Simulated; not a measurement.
# In2Sb4S8Br2, RPBE: a self-consistent calculation at fixed positions

Program: an electronic-structure code (development build), plane waves with its own PAW datasets. The cell is a slab in vacuum. It was generated, and needn't be a real material.

## Input

Lengths are in Å, energies in eV and positions fractional. Keys for the starting density, mixing and convergence are left out.

```yaml
crystal:
  lattice:
    - [3.937594, 0.0, 0.0]
    - [1.730847, -11.186905, 0.0]
    - [0.0, 0.0, 24.60259061]
  atoms:
    - { symbol: In, position: [0.145929, 0.203697, 0.57403418] }
    - { symbol: In, position: [0.548584, 0.408657, 0.49026309] }
    - { symbol: Sb, position: [0.758945, 0.930778, 0.64139707] }
    - { symbol: Sb, position: [0.92741, 0.678259, 0.41614119] }
    - { symbol: Sb, position: [0.466933, 0.597051, 0.6463749] }
    - { symbol: Sb, position: [0.225176, 0.005473, 0.41624779] }
    - { symbol: S, position: [0.022021, 0.444391, 0.55203221] }
    - { symbol: S, position: [0.62326, 0.185305, 0.50276246] }
    - { symbol: S, position: [0.28982, 0.847095, 0.34706523] }
    - { symbol: S, position: [0.66243, 0.109679, 0.34549207] }
    - { symbol: S, position: [0.887578, 0.727505, 0.60339851] }
    - { symbol: S, position: [0.762308, 0.900752, 0.46654213] }
    - { symbol: S, position: [0.248401, 0.987619, 0.57850194] }
    - { symbol: S, position: [0.439578, 0.637267, 0.48744104] }
    - { symbol: Br, position: [0.640356, 0.253283, 0.65450793] }
    - { symbol: Br, position: [0.02587, 0.389332, 0.41060146] }
kpoints:
  mp_grid: { grid: [5, 2, 1], shift: [0.0, 0.5, 0.0] }
magnetization:
  spin_polarized: false
scf:
  occupations: { method: gaussian, width: 0.0568 }
  lower_state_search: "off"
hamiltonian:
  pseudopotentials: { kind: paw }
  xc: rpbe
efield:
  axis: 3
  dipole_correction: true
  amplitude: -0.068
basis:
  ecutwfc: 420
```

## Result

- Free energy: -50009.9357 eV per cell, -3125.6210 eV per atom (its zero depends on the PAW datasets)
- Energy extrapolated to zero smearing: -50009.9139 eV per cell
- Valence electrons: 148
- k-points at the start of the run: 5
- Spin: not polarised

Electrons near each atom are the smooth valence density's integral over a sphere (radii in Å: In 1.40, Sb 1.40, S 1.32, Br 1.40). The spheres may overlap, only waves up to 11 Å⁻¹ are summed, and the values aren't ionic charges.

| Atom | Electrons |
|---|---|
| In 1 | 11.39 |
| In 2 | 11.50 |
| Sb 3 | 12.97 |
| Sb 4 | 12.76 |
| Sb 5 | 12.83 |
| Sb 6 | 12.92 |
| S 7 | 5.32 |
| S 8 | 5.31 |
| S 9 | 5.11 |
| S 10 | 4.94 |
| S 11 | 5.24 |
| S 12 | 5.23 |
| S 13 | 5.31 |
| S 14 | 5.25 |
| Br 15 | 6.06 |
| Br 16 | 6.07 |

Long-wave Fourier components of the smooth valence density, as its integral over the cell times exp(-iG·r), in electrons:

| h k l | d, Å | Re | Im |
|---|---|---|---|
| 0 0 1 | 24.603 | -118 | 12.3 |
| 0 0 2 | 12.301 | 49.4 | -11.6 |
| 0 1 0 | 11.187 | 7.57 | 4.63 |
| 0 1 1 | 10.184 | -1.02 | -5.74 |
| 0 1 -1 | 10.184 | -5.20 | 4.22 |
| 0 1 2 | 8.276 | -13.2 | -3.48 |
| 0 1 -2 | 8.276 | -0.53 | -12.8 |
| 0 0 3 | 8.201 | 12.0 | -3.11 |
| 0 1 3 | 6.614 | 28.0 | 16.3 |
| 0 1 -3 | 6.614 | 2.52 | 15.3 |
| 0 0 4 | 6.151 | -35.0 | 20.4 |
| 0 2 0 | 5.593 | 8.30 | -4.56 |
| 0 2 1 | 5.454 | -4.19 | 1.13 |
| 0 2 -1 | 5.454 | -9.21 | 3.47 |

This state isn't known to be the ground state.
